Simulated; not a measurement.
# Zn20Ni20, a composed functional: a self-consistent calculation at fixed positions

Program: an electronic-structure code (development build), plane waves with its own PAW datasets. The cell is a stack of two films. It was generated, and needn't be a real material.

## Input

Lengths are in Å, energies in eV and positions fractional. Keys for the starting density, mixing and convergence are left out.

```yaml
crystal:
  lattice:
    - [3.99611, 0.028533, 0.056251]
    - [2.022765, 3.367319, 0.015578]
    - [0.929425, -0.23939, 63.421948]
  atoms:
    - { symbol: Zn, position: [0.319469, 0.760588, 0.031805] }
    - { symbol: Zn, position: [0.666924, 0.094872, 0.079055] }
    - { symbol: Zn, position: [0.025275, 0.409601, 0.130862] }
    - { symbol: Zn, position: [0.291867, 0.784929, 0.179628] }
    - { symbol: Zn, position: [0.664407, 0.060078, 0.22687] }
    - { symbol: Zn, position: [0.969855, 0.442309, 0.276865] }
    - { symbol: Zn, position: [0.310022, 0.759167, 0.327792] }
    - { symbol: Zn, position: [0.683871, 0.074207, 0.377135] }
    - { symbol: Zn, position: [0.980622, 0.427357, 0.425443] }
    - { symbol: Zn, position: [0.326681, 0.75445, 0.475588] }
    - { symbol: Ni, position: [0.998469, 0.408354, 0.018575] }
    - { symbol: Ni, position: [0.323006, 0.747745, 0.067759] }
    - { symbol: Ni, position: [0.659633, 0.111916, 0.116352] }
    - { symbol: Ni, position: [0.016078, 0.431663, 0.166298] }
    - { symbol: Ni, position: [0.321747, 0.756693, 0.215627] }
    - { symbol: Ni, position: [0.660493, 0.084305, 0.265264] }
    - { symbol: Ni, position: [0.992709, 0.440132, 0.315414] }
    - { symbol: Ni, position: [0.34183, 0.762208, 0.364373] }
    - { symbol: Ni, position: [0.663512, 0.101045, 0.413449] }
    - { symbol: Ni, position: [0.993405, 0.410106, 0.463773] }
    - { symbol: Zn, position: [0.489815, 0.971564, 0.533096] }
    - { symbol: Zn, position: [0.830946, 0.301312, 0.582052] }
    - { symbol: Zn, position: [0.150942, 0.637697, 0.63104] }
    - { symbol: Zn, position: [0.470389, 0.983771, 0.679677] }
    - { symbol: Zn, position: [0.805486, 0.319999, 0.728785] }
    - { symbol: Zn, position: [0.124354, 0.659151, 0.77941] }
    - { symbol: Zn, position: [0.48729, 0.954934, 0.827509] }
    - { symbol: Zn, position: [0.801093, 0.333369, 0.877876] }
    - { symbol: Zn, position: [0.14988, 0.627985, 0.926492] }
    - { symbol: Zn, position: [0.491535, 0.976704, 0.975514] }
    - { symbol: Ni, position: [0.139475, 0.65094, 0.518451] }
    - { symbol: Ni, position: [0.491643, 0.973687, 0.568391] }
    - { symbol: Ni, position: [0.818229, 0.297772, 0.619269] }
    - { symbol: Ni, position: [0.141198, 0.643238, 0.667396] }
    - { symbol: Ni, position: [0.462169, 0.981803, 0.717658] }
    - { symbol: Ni, position: [0.848836, 0.310972, 0.767572] }
    - { symbol: Ni, position: [0.13234, 0.641522, 0.815526] }
    - { symbol: Ni, position: [0.49671, 0.981566, 0.865425] }
    - { symbol: Ni, position: [0.786628, 0.333442, 0.914332] }
    - { symbol: Ni, position: [0.147903, 0.619658, 0.963987] }
kpoints:
  mp_grid: { grid: [5, 5, 1], shift: [0.5, 0.0, 0.0] }
magnetization:
  spin_polarized: false
scf:
  occupations: { method: fermi_dirac }
  lower_state_search: "off"
hamiltonian:
  pseudopotentials: { kind: paw }
  xc: { exchange: rpbe, correlation: pbe }
basis:
  ecutwfc: 420
```

## Result

- Free energy: -183351.4100 eV per cell, -4583.7852 eV per atom (its zero depends on the PAW datasets)
- Energy extrapolated to zero smearing: -183350.8716 eV per cell
- Valence electrons: 600
- k-points at the start of the run: 13
- Spin: not polarised

Electrons near each atom are the smooth valence density's integral over a sphere (radii in Å: Zn 1.40, Ni 1.38). The spheres may overlap, only waves up to 11 Å⁻¹ are summed, and the values aren't ionic charges.

| Atom | Electrons |
|---|---|
| Zn 1 | 11.28 |
| Zn 2 | 11.27 |
| Zn 3 | 11.26 |
| Zn 4 | 11.28 |
| Zn 5 | 11.24 |
| Zn 6 | 11.22 |
| Zn 7 | 11.24 |
| Zn 8 | 11.26 |
| Zn 9 | 11.21 |
| Zn 10 | 11.12 |
| Ni 11 | 17.20 |
| Ni 12 | 17.42 |
| Ni 13 | 17.29 |
| Ni 14 | 17.39 |
| Ni 15 | 17.41 |
| Ni 16 | 17.35 |
| Ni 17 | 17.32 |
| Ni 18 | 17.35 |
| Ni 19 | 17.37 |
| Ni 20 | 17.35 |
| Zn 21 | 11.28 |
| Zn 22 | 11.21 |
| Zn 23 | 11.29 |
| Zn 24 | 11.23 |
| Zn 25 | 11.25 |
| Zn 26 | 11.31 |
| Zn 27 | 11.24 |
| Zn 28 | 11.27 |
| Zn 29 | 11.26 |
| Zn 30 | 11.14 |
| Ni 31 | 17.17 |
| Ni 32 | 17.37 |
| Ni 33 | 17.35 |
| Ni 34 | 17.37 |
| Ni 35 | 17.36 |
| Ni 36 | 17.35 |
| Ni 37 | 17.40 |
| Ni 38 | 17.33 |
| Ni 39 | 17.38 |
| Ni 40 | 17.38 |

Long-wave Fourier components of the smooth valence density, as its integral over the cell times exp(-iG·r), in electrons:

| h k l | d, Å | Re | Im |
|---|---|---|---|
| 0 0 1 | 63.401 | 1.53 | 0.38 |
| 0 0 2 | 31.701 | -7.39 | -0.35 |
| 0 0 3 | 21.134 | 0.53 | -0.45 |
| 0 0 4 | 15.850 | -8.48 | -0.16 |
| 0 0 5 | 12.680 | 2.58 | -0.75 |
| 0 0 6 | 10.567 | -7.01 | -2.38 |
| 0 0 7 | 9.057 | -4.63 | -0.15 |
| 0 0 8 | 7.925 | -9.74 | -3.80 |
| 0 0 9 | 7.045 | 0.55 | -0.23 |
| 0 0 10 | 6.340 | -8.59 | -0.69 |
| 0 0 11 | 5.764 | 1.41 | 2.13 |
| 0 0 12 | 5.283 | -13.4 | 3.17 |
| 0 0 13 | 4.877 | -3.92 | -3.81 |
| 0 0 14 | 4.529 | -10.6 | -0.62 |

This state isn't known to be the ground state.
